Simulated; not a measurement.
# Er4Ru2Si4, PBE: a self-consistent calculation at fixed positions

Program: an electronic-structure code (development build), plane waves with its own PAW datasets. The cell is a known structure type with other elements put in, then strained and with its atoms displaced. It was generated, and needn't be a real material.

## Input

Lengths are in Å, energies in eV and positions fractional. Keys for the starting density, mixing and convergence are left out.

```yaml
crystal:
  lattice:
    - [0.03519, 4.140975, -0.015891]
    - [5.172803, -2.0265, 0.01303]
    - [-0.398279, 2.10054, -8.950025]
  atoms:
    - { symbol: Er, position: [0.976617, 0.690768, 0.661151], spin: 3.0 }
    - { symbol: Er, position: [0.978611, 0.306187, 0.317734], spin: 3.0 }
    - { symbol: Ru, position: [0.242064, 0.90065, 0.388425], spin: 2.0 }
    - { symbol: Ru, position: [0.733974, 0.05215, 0.631487], spin: 2.0 }
    - { symbol: Si, position: [0.493586, 0.872056, 0.88874], spin: 0.0 }
    - { symbol: Si, position: [0.5264, 0.133401, 0.11036], spin: 0.0 }
    - { symbol: Si, position: [0.353641, 0.275435, 0.562103], spin: 0.0 }
    - { symbol: Si, position: [0.704657, 0.759148, 0.437329], spin: 0.0 }
    - { symbol: Er, position: [0.193834, 0.278311, 0.880098], spin: 3.0 }
    - { symbol: Er, position: [0.845613, 0.738757, 0.107304], spin: 3.0 }
kpoints:
  mp_grid: { grid: [5, 4, 2], shift: [0.0, 0.5, 0.0] }
magnetization:
  spin_polarized: true
scf:
  occupations: { method: fermi_dirac }
hamiltonian:
  pseudopotentials: { kind: paw }
  xc: pbe
basis:
  ecutwfc: 420
```

## Result

- Free energy: -62655.4389 eV per cell, -6265.5439 eV per atom (its zero depends on the PAW datasets)
- Energy extrapolated to zero smearing: -62655.1634 eV per cell
- Valence electrons: 136
- k-points at the start of the run: 20
- Spin: collinear
- Total spin moment of the cell: about 10.6 μB

Electrons near each atom are the smooth valence density's integral over a sphere (radii in Å: Er 1.40, Ru 1.40, Si 1.40). The spheres may overlap, only waves up to 11 Å⁻¹ are summed, and the values aren't ionic charges. The spin moments are the program's own, from other spheres that don't overlap.

| Atom | Electrons | Spin moment, μB |
|---|---|---|
| Er 1 | 20.17 | 2.65 |
| Er 2 | 20.00 | 2.61 |
| Ru 3 | 15.62 | 0.01 |
| Ru 4 | 15.50 | 0.02 |
| Si 5 | 3.56 | 0.00 |
| Si 6 | 3.49 | -0.01 |
| Si 7 | 3.66 | 0.00 |
| Si 8 | 4.45 | 0.00 |
| Er 9 | 19.97 | 2.59 |
| Er 10 | 19.97 | 2.59 |

Long-wave Fourier components of the smooth valence density, as its integral over the cell times exp(-iG·r), in electrons:

| h k l | d, Å | Re | Im |
|---|---|---|---|
| 0 0 1 | 8.941 | -11.1 | 1.32 |
| 0 1 0 | 5.184 | 9.26 | 3.67 |
| 0 1 -1 | 4.580 | -11.8 | -4.64 |
| 0 0 2 | 4.471 | -9.25 | -2.36 |
| 0 1 1 | 4.395 | -9.39 | -2.97 |
| 1 0 0 | 3.789 | 42.0 | 3.26 |
| 1 0 1 | 3.773 | -0.41 | -6.41 |
| 1 -1 1 | 3.757 | 28.2 | 7.38 |
| 1 -1 0 | 3.719 | 5.20 | -2.74 |
| 0 1 -2 | 3.468 | -34.3 | 9.11 |
| 0 1 2 | 3.309 | 46.6 | 5.09 |
| 1 0 -1 | 3.261 | -8.77 | 2.24 |
| 1 -1 2 | 3.254 | -14.4 | -8.30 |
| 1 0 2 | 3.229 | 30.6 | -6.28 |

This state isn't known to be the ground state. An open f shell has many self-consistent states, and a run often ends in a higher one.
